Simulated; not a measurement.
# NOF, r2SCAN: a self-consistent calculation at fixed positions

Program: an electronic-structure code (development build), plane waves with its own PAW datasets. The system is an isolated atom, molecule or cluster in a periodic box.

## Input

Lengths are in Å, energies in eV and positions fractional. Keys for the starting density, mixing and convergence are left out.

```yaml
crystal:
  lattice:
    - [9.377989, 0.0, 0.0]
    - [0.0, 9.920394, 0.0]
    - [0.0, 0.0, 8.904934]
  atoms:
    - { symbol: "N", position: [0.502459982, 0.407283515, 0.457420311], spin: 2.0 }
    - { symbol: O, position: [0.550716028, 0.534168065, 0.480143773], spin: 0.0 }
    - { symbol: F, position: [0.449283972, 0.592716485, 0.542579689], spin: 0.0 }
kpoints:
  mp_grid: { grid: [1, 1, 1], shift: [0.0, 0.0, 0.0] }
magnetization:
  spin_polarized: true
scf:
  occupations: { method: cold, width: 0.0512 }
hamiltonian:
  pseudopotentials: { kind: paw }
  xc: r2scan
basis:
  ecutwfc: 500
```

## Result

- Free energy: -1753.6022 eV per cell, -584.5341 eV per atom (its zero depends on the PAW datasets)
- Energy extrapolated to zero smearing: -1753.6022 eV per cell
- Valence electrons: 18
- k-points at the start of the run: 1
- Spin: collinear
- Total spin moment of the cell: about 2.0 μB

Electrons near each atom are the smooth valence density's integral over a sphere (radii in Å: N 1.02, O 0.95, F 0.96). The spheres may overlap, only waves up to 11 Å⁻¹ are summed, and the values aren't ionic charges. The spin moments are the program's own, from other spheres that don't overlap.

| Atom | Electrons | Spin moment, μB |
|---|---|---|
| N 1 | 4.77 | 0.83 |
| O 2 | 6.23 | 0.13 |
| F 3 | 7.04 | 0.07 |

Long-wave Fourier components of the smooth valence density, as its integral over the cell times exp(-iG·r), in electrons:

| h k l | d, Å | Re | Im |
|---|---|---|---|
| 0 1 0 | 9.920 | -15.3 | 2.30 |
| 1 0 0 | 9.378 | -16.7 | -0.26 |
| 0 0 1 | 8.905 | -16.8 | -0.19 |
| 1 1 0 | 6.815 | 15.0 | -2.05 |
| 1 -1 0 | 6.815 | 13.4 | 2.00 |
| 0 1 1 | 6.627 | 12.8 | -2.00 |
| 0 1 -1 | 6.627 | 15.8 | -2.45 |
| 1 0 1 | 6.457 | 16.3 | 0.41 |
| 1 0 -1 | 6.457 | 14.8 | 0.00 |
| 1 1 1 | 5.412 | -13.2 | 2.13 |
| 1 1 -1 | 5.412 | -14.7 | 1.92 |
| 1 -1 1 | 5.412 | -14.6 | -2.48 |
| 1 -1 -1 | 5.412 | -10.5 | -1.33 |
| 0 2 0 | 4.960 | 8.79 | -4.08 |

This state isn't known to be the ground state.
